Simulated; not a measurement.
# CsHgI3, PBE: a self-consistent calculation at fixed positions

Program: an electronic-structure code (development build), plane waves with its own PAW datasets. The cell is a known structure type with other elements put in, at an estimated volume. It was generated, and needn't be a real material.

## Input

Lengths are in Å, energies in eV and positions fractional. Keys for the starting density, mixing and convergence are left out.

```yaml
crystal:
  lattice:
    - [6.204413, 0.0, 0.0]
    - [0.0, 6.204413, 0.0]
    - [0.0, 0.0, 6.204413]
  atoms:
    - { symbol: Cs, position: [0.0, 0.0, 0.0] }
    - { symbol: Hg, position: [0.5, 0.5, 0.5] }
    - { symbol: I, position: [0.0, 0.5, 0.5] }
    - { symbol: I, position: [0.5, 0.0, 0.5] }
    - { symbol: I, position: [0.5, 0.5, 0.0] }
kpoints:
  mp_grid: { grid: [3, 3, 3], shift: [0.5, 0.5, 0.5] }
magnetization:
  spin_polarized: false
scf:
  occupations: { method: methfessel_paxton, width: 0.0132 }
  lower_state_search: "off"
hamiltonian:
  pseudopotentials: { kind: paw }
  xc: pbe
basis:
  ecutwfc: 420
```

## Result

- Free energy: -42026.6856 eV per cell, -8405.3371 eV per atom (its zero depends on the PAW datasets)
- Energy extrapolated to zero smearing: -42026.6856 eV per cell
- Valence electrons: 80
- k-points at the start of the run: 4
- Spin: not polarised

Electrons near each atom are the smooth valence density's integral over a sphere (radii in Å: Cs 1.40, Hg 1.40, I 1.40). The spheres may overlap, only waves up to 11 Å⁻¹ are summed, and the values aren't ionic charges.

| Atom | Electrons |
|---|---|
| Cs 1 | 6.66 |
| Hg 2 | 18.36 |
| I 3 | 15.05 |
| I 4 | 15.05 |
| I 5 | 15.05 |

Long-wave Fourier components of the smooth valence density, as the integral over the cell of the density times exp(-iG·r), in electrons:

| h k l | d, Å | Re | Im |
|---|---|---|---|
| 0 0 1 | 6.204 | -25.8 | 0.00 |
| 0 1 0 | 6.204 | -25.8 | 0.00 |
| 1 0 0 | 6.204 | -25.8 | 0.00 |
| 0 1 1 | 4.387 | 7.66 | 0.00 |
| 0 1 -1 | 4.387 | 7.66 | 0.00 |
| 1 0 1 | 4.387 | 7.66 | 0.00 |
| 1 0 -1 | 4.387 | 7.66 | 0.00 |
| 1 1 0 | 4.387 | 7.66 | 0.00 |
| 1 -1 0 | 4.387 | 7.66 | 0.00 |
| 1 1 1 | 3.582 | 24.7 | 0.00 |
| 1 1 -1 | 3.582 | 24.7 | 0.00 |
| 1 -1 1 | 3.582 | 24.7 | 0.00 |
| 1 -1 -1 | 3.582 | 24.7 | 0.00 |
| 0 0 2 | 3.102 | 47.2 | 0.00 |

This state isn't known to be the ground state.
